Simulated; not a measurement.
# In2N2, PBE: a self-consistent calculation at fixed positions

Program: an electronic-structure code (development build), plane waves with its own PAW datasets. The cell is strained, with displaced atoms. It was generated, and needn't be a real material.

## Input

Lengths are in Å, energies in eV and positions fractional. Keys for the starting density, mixing and convergence are left out.

```yaml
crystal:
  lattice:
    - [3.57136, -0.0235, 0.009747]
    - [-1.806032, 3.074526, -0.010463]
    - [0.015705, -0.010401, 5.699376]
  atoms:
    - { symbol: In, position: [0.402272, 0.733636, 0.029337] }
    - { symbol: In, position: [0.701278, 0.343567, 0.521635] }
    - { symbol: "N", position: [0.351452, 0.667222, 0.384527] }
    - { symbol: "N", position: [0.615289, 0.363944, 0.922148] }
kpoints:
  mp_grid: { grid: [6, 6, 3], shift: [0.0, 0.5, 0.5] }
magnetization:
  spin_polarized: false
scf:
  occupations: { method: fermi_dirac, width: 0.0357 }
  lower_state_search: "off"
hamiltonian:
  pseudopotentials: { kind: paw }
  xc: pbe
basis:
  ecutwfc: 420
```

## Result

- Free energy: -11962.3587 eV per cell, -2990.5897 eV per atom (its zero depends on the PAW datasets)
- Energy extrapolated to zero smearing: -11962.3587 eV per cell
- Valence electrons: 36
- k-points at the start of the run: 54
- Spin: not polarised

Electrons near each atom are the smooth valence density's integral over a sphere (radii in Å: In 1.40, N 1.02). The spheres may overlap, only waves up to 11 Å⁻¹ are summed, and the values aren't ionic charges.

| Atom | Electrons |
|---|---|
| In 1 | 12.01 |
| In 2 | 11.59 |
| N 3 | 4.87 |
| N 4 | 4.89 |

Long-wave Fourier components of the smooth valence density, as the integral over the cell of the density times exp(-iG·r), in electrons:

| h k l | d, Å | Re | Im |
|---|---|---|---|
| 0 0 1 | 5.699 | 0.55 | -1.40 |
| 1 -1 0 | 3.103 | -10.2 | 0.36 |
| 1 0 0 | 3.067 | -13.4 | 2.36 |
| 0 1 0 | 3.063 | -9.19 | 1.64 |
| 0 0 2 | 2.850 | 15.9 | 1.60 |
| 1 -1 1 | 2.733 | 7.21 | 7.13 |
| 1 -1 -1 | 2.718 | -3.40 | 5.35 |
| 1 0 1 | 2.704 | -8.42 | -5.74 |
| 0 1 -1 | 2.702 | -2.57 | 8.52 |
| 1 0 -1 | 2.698 | 0.17 | -7.49 |
| 0 1 1 | 2.694 | 7.37 | 7.85 |
| 1 -1 2 | 2.106 | -5.26 | 0.23 |
| 1 -1 -2 | 2.092 | -5.91 | -1.58 |
| 1 0 2 | 2.091 | -5.66 | 1.86 |

This state isn't known to be the ground state.
